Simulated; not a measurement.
# Mo2P4, a composed functional: a self-consistent calculation at fixed positions

Program: an electronic-structure code (development build), plane waves with its own PAW datasets. The cell is a known structure type with other elements put in, then strained and with its atoms displaced. It was generated, and needn't be a real material.

## Input

Lengths are in Å, energies in eV and positions fractional. Keys for the starting density, mixing and convergence are left out.

```yaml
crystal:
  lattice:
    - [-0.006242, 3.127989, -0.007402]
    - [4.26799, -1.572569, 0.003033]
    - [-0.708225, 1.580504, -6.351381]
  atoms:
    - { symbol: Mo, position: [0.844539, 0.373874, 0.702323] }
    - { symbol: Mo, position: [0.150759, 0.597442, 0.30004] }
    - { symbol: P, position: [0.175397, 0.258999, 0.968579] }
    - { symbol: P, position: [0.873582, 0.736611, 0.035038] }
    - { symbol: P, position: [0.589979, 0.807762, 0.616419] }
    - { symbol: P, position: [0.395401, 0.207096, 0.398428] }
kpoints:
  mp_grid: { grid: [4, 3, 2], shift: [0, 0, 0] }
magnetization:
  spin_polarized: false
scf:
  occupations: { method: fermi_dirac, width: 0.0984 }
hamiltonian:
  pseudopotentials: { kind: paw }
  xc:
    exchange: pbe
    correlation: pbe
    exx: { coeff: 0.2, omega: 0.165 }
basis:
  ecutwfc: 420
```

## Result

The hybrid ran on the mesh above. Its free energy and density were then corrected to a 6×4×3 mesh, by adding the change that a PBE run showed between the two meshes.

- Free energy: -12942.2032 eV per cell, -2157.0339 eV per atom (its zero depends on the PAW datasets)
- Valence electrons: 48
- k-points at the start of the run: 14
- Spin: not polarised

Electrons near each atom are the smooth valence density's integral over a sphere (radii in Å: Mo 1.40, P 1.39). The spheres may overlap, only waves up to 11 Å⁻¹ are summed, and the values aren't ionic charges.

| Atom | Electrons |
|---|---|
| Mo 1 | 13.22 |
| Mo 2 | 13.17 |
| P 3 | 5.03 |
| P 4 | 4.94 |
| P 5 | 4.84 |
| P 6 | 4.97 |

Long-wave Fourier components of the smooth valence density, as its integral over the cell times exp(-iG·r), in electrons:

| h k l | d, Å | Re | Im |
|---|---|---|---|
| 0 0 1 | 6.348 | -5.70 | 0.24 |
| 0 1 0 | 4.239 | -14.1 | -1.52 |
| 0 1 -1 | 3.720 | -6.76 | -0.74 |
| 0 1 1 | 3.358 | 11.5 | 1.56 |
| 0 0 2 | 3.174 | -9.14 | 0.05 |
| 1 -1 1 | 2.889 | 7.27 | -1.14 |
| 1 0 0 | 2.877 | 7.72 | -0.28 |
| 1 -1 0 | 2.836 | -10.8 | 0.76 |
| 1 0 1 | 2.835 | -10.8 | -0.47 |
| 0 1 -2 | 2.687 | 9.91 | 1.28 |
| 1 -1 2 | 2.463 | 10.7 | -0.85 |
| 1 0 -1 | 2.449 | 10.1 | 0.24 |
| 0 1 2 | 2.416 | 5.49 | -0.02 |
| 1 0 2 | 2.373 | 2.14 | -0.33 |

This state isn't known to be the ground state.
